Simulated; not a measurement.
# B4Tb2, r2SCAN +U: a self-consistent calculation at fixed positions

Program: an electronic-structure code (development build), plane waves with its own PAW datasets. The cell is a known structure type with other elements put in, at an estimated volume. It was generated, and needn't be a real material.

## Input

Lengths are in Å, energies in eV and positions fractional. Keys for the starting density, mixing and convergence are left out.

```yaml
crystal:
  lattice:
    - [3.3165033, 0.0, 0.0]
    - [-3.31650429, 5.74435278, 0.0]
    - [0.0, 0.0, 3.788698]
  atoms:
    - { symbol: B, position: [0.3333, 0.33335, 0.5], spin: 0.0 }
    - { symbol: B, position: [0.3333, 0.83335, 0.5], spin: 0.0 }
    - { symbol: B, position: [0.6666, 0.16665, 0.5], spin: 0.0 }
    - { symbol: B, position: [0.6666, 0.66665, 0.5], spin: 0.0 }
    - { symbol: Tb, position: [0.0, 0.0, 0.0], spin: 6.0 }
    - { symbol: Tb, position: [0.0, 0.5, 0.0], spin: 6.0 }
kpoints:
  mp_grid: { grid: [6, 3, 5], shift: [0.0, 0.0, 0.5] }
magnetization:
  spin_polarized: true
scf:
  occupations: { method: fermi_dirac }
hamiltonian:
  pseudopotentials: { kind: paw }
  xc: r2scan
  hubbard:
    projectors: all-electron-ortho-atomic
    sites: [{ species: Tb, l: f, u_eff: 5.54 }]
basis:
  ecutwfc: 500
```

## Result

- Free energy: -20543.1176 eV per cell, -3423.8529 eV per atom (its zero depends on the PAW datasets)
- Energy extrapolated to zero smearing: -20543.0843 eV per cell
- Valence electrons: 50
- k-points at the start of the run: 46 (the crystal's symmetry wasn't imposed)
- Spin: collinear
- Total spin moment of the cell: about 12.5 μB

Electrons near each atom are the smooth valence density's integral over a sphere (radii in Å: B 1.15, Tb 1.40). The spheres may overlap, only waves up to 11 Å⁻¹ are summed, and the values aren't ionic charges. The spin moments are the program's own, from other spheres that don't overlap.

| Atom | Electrons | Spin moment, μB |
|---|---|---|
| B 1 | 2.97 | -0.03 |
| B 2 | 2.97 | -0.03 |
| B 3 | 2.97 | -0.03 |
| B 4 | 2.97 | -0.03 |
| Tb 5 | 16.97 | 6.09 |
| Tb 6 | 16.97 | 6.09 |

Long-wave Fourier components of the smooth valence density, as its integral over the cell times exp(-iG·r), in electrons:

| h k l | d, Å | Re | Im |
|---|---|---|---|
| 0 0 1 | 3.789 | 19.5 | 0.00 |
| 1 -2 0 | 2.872 | 19.5 | 0.00 |
| 0 2 0 | 2.872 | 19.5 | 0.00 |
| 1 0 0 | 2.872 | 19.5 | 0.00 |
| 1 -2 1 | 2.289 | 19.5 | 0.00 |
| 1 -2 -1 | 2.289 | 19.5 | 0.00 |
| 0 2 1 | 2.289 | 19.5 | 0.00 |
| 0 2 -1 | 2.289 | 19.5 | 0.00 |
| 1 0 1 | 2.289 | 19.5 | 0.00 |
| 1 0 -1 | 2.289 | 19.5 | 0.00 |
| 0 0 2 | 1.894 | 15.3 | 0.00 |
| 0 3 1 | 1.709 | -0.04 | 0.00 |
| 0 3 -1 | 1.709 | 0.04 | 0.00 |
| 1 -4 0 | 1.658 | 11.7 | 0.00 |

This state isn't known to be the ground state. An open f shell has many self-consistent states, and a run often ends in a higher one.
